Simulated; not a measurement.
# Na2Ge2Gd2, r2SCAN: a self-consistent calculation at fixed positions

Program: an electronic-structure code (development build), plane waves with its own PAW datasets. The cell is a known structure type with other elements put in, at an estimated volume. It was generated, and needn't be a real material.

## Input

Lengths are in Å, energies in eV and positions fractional. Keys for the starting density, mixing and convergence are left out.

```yaml
crystal:
  lattice:
    - [-2.357285, 3.858442, 4.014635]
    - [4.71457, 0.0, 0.0]
    - [2.357285, 3.858442, -4.014635]
  atoms:
    - { symbol: Na, position: [0.5913, 0.5913, 0.4087] }
    - { symbol: Na, position: [0.2201, 0.7201, 0.7799] }
    - { symbol: Ge, position: [0.64643, 0.32323, 0.99997] }
    - { symbol: Ge, position: [3.0e-05, 0.32323, 0.35357] }
    - { symbol: Gd, position: [0.2028, 0.0, 0.2028] }
    - { symbol: Gd, position: [0.7972, 0.0, 0.7972] }
kpoints:
  mp_grid: { grid: [3, 5, 3], shift: [0.5, 0.5, 0.5] }
magnetization:
  spin_polarized: false
scf:
  occupations: { method: fermi_dirac, width: 0.042 }
  lower_state_search: standard
hamiltonian:
  pseudopotentials: { kind: paw }
  xc: r2scan
basis:
  ecutwfc: 500
```

## Result

- Free energy: -30259.5047 eV per cell, -5043.2508 eV per atom (its zero depends on the PAW datasets)
- Energy extrapolated to zero smearing: -30259.4842 eV per cell
- Valence electrons: 82
- k-points at the start of the run: 16
- Spin: not polarised

Electrons near each atom are the smooth valence density's integral over a sphere (radii in Å: Na 1.40, Ge 1.40, Gd 1.40). The spheres may overlap, only waves up to 11 Å⁻¹ are summed, and the values aren't ionic charges.

| Atom | Electrons |
|---|---|
| Na 1 | 8.28 |
| Na 2 | 8.32 |
| Ge 3 | 13.09 |
| Ge 4 | 13.09 |
| Gd 5 | 16.01 |
| Gd 6 | 16.01 |

Long-wave Fourier components of the smooth valence density, as its integral over the cell times exp(-iG·r), in electrons:

| h k l | d, Å | Re | Im |
|---|---|---|---|
| 0 0 1 | 5.564 | 8.38 | -6.40 |
| 1 0 0 | 5.564 | 8.38 | 6.40 |
| 0 1 0 | 4.066 | 8.29 | -8.97 |
| 1 -1 -1 | 4.066 | 8.28 | -8.97 |
| 0 1 1 | 4.023 | -2.39 | 0.00 |
| 1 -1 0 | 4.023 | -2.39 | 0.00 |
| 1 0 -1 | 4.015 | 8.26 | 8.49 |
| 1 0 1 | 3.858 | -20.0 | 0.00 |
| 0 1 -1 | 2.842 | 19.6 | -10.1 |
| 1 1 0 | 2.842 | 19.6 | -10.1 |
| 1 -1 -2 | 2.842 | 19.6 | -10.1 |
| 2 -1 -1 | 2.842 | 19.6 | -10.1 |
| 0 1 2 | 2.799 | -18.1 | -20.0 |
| 1 1 1 | 2.799 | -18.1 | 19.9 |

This state isn't known to be the ground state.
